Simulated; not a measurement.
# Ge2N2Br2, a composed functional: a self-consistent calculation at fixed positions

Program: an electronic-structure code (development build), plane waves with its own PAW datasets. The cell is a known structure type with other elements put in, then strained and with its atoms displaced. It was generated, and needn't be a real material.

## Input

Lengths are in Å, energies in eV and positions fractional. Keys for the starting density, mixing and convergence are left out.

```yaml
crystal:
  lattice:
    - [4.106953, 0.247976, -0.013582]
    - [0.215744, 3.462544, 0.059461]
    - [-0.028712, 0.144476, 8.650372]
  atoms:
    - { symbol: Ge, position: [0.027984, 0.421895, 0.114785] }
    - { symbol: Ge, position: [0.466828, 0.061677, 0.9164] }
    - { symbol: "N", position: [0.023177, 0.02624, 0.940551] }
    - { symbol: "N", position: [0.479769, 0.497757, 0.015552] }
    - { symbol: Br, position: [0.086257, 0.064564, 0.328521] }
    - { symbol: Br, position: [0.496545, 0.495054, 0.688509] }
kpoints:
  mp_grid: { grid: [5, 5, 2], shift: [0.5, 0.5, 0.0] }
magnetization:
  spin_polarized: false
scf:
  occupations: { method: fermi_dirac, width: 0.1093 }
  lower_state_search: "off"
hamiltonian:
  pseudopotentials: { kind: paw }
  xc:
    exchange: { pbe: { weight: 1.0, kappa: 0.677, mu: 0.1781 } }
    correlation: { pbe: { weight: 1.0, beta: 0.0335 } }
basis:
  ecutwfc: 420
```

## Result

- Free energy: -14873.5103 eV per cell, -2478.9184 eV per atom (its zero depends on the PAW datasets)
- Energy extrapolated to zero smearing: -14873.4883 eV per cell
- Valence electrons: 52
- k-points at the start of the run: 26
- Spin: not polarised

Electrons near each atom are the smooth valence density's integral over a sphere (radii in Å: Ge 1.40, N 1.02, Br 1.40). The spheres may overlap, only waves up to 11 Å⁻¹ are summed, and the values aren't ionic charges.

| Atom | Electrons |
|---|---|
| Ge 1 | 13.11 |
| Ge 2 | 13.76 |
| N 3 | 4.78 |
| N 4 | 4.91 |
| Br 5 | 6.16 |
| Br 6 | 6.07 |

Long-wave Fourier components of the smooth valence density, as its integral over the cell times exp(-iG·r), in electrons:

| h k l | d, Å | Re | Im |
|---|---|---|---|
| 0 0 1 | 8.646 | 25.1 | -0.41 |
| 0 0 2 | 4.323 | 8.40 | 1.16 |
| 1 0 0 | 4.083 | -0.49 | -7.60 |
| 1 0 -1 | 3.706 | 0.24 | 13.4 |
| 1 0 1 | 3.679 | -3.03 | -20.0 |
| 0 1 0 | 3.442 | -0.02 | -10.9 |
| 0 1 1 | 3.236 | -1.13 | -0.29 |
| 0 1 -1 | 3.160 | 2.90 | -13.0 |
| 1 0 -2 | 2.983 | -5.01 | 9.42 |
| 1 0 2 | 2.954 | -2.16 | -11.7 |
| 0 0 3 | 2.882 | 4.42 | 2.77 |
| 1 1 0 | 2.806 | -7.51 | -3.63 |
| 0 1 2 | 2.739 | 2.61 | 19.3 |
| 1 1 1 | 2.686 | -13.6 | 2.54 |

This state isn't known to be the ground state.
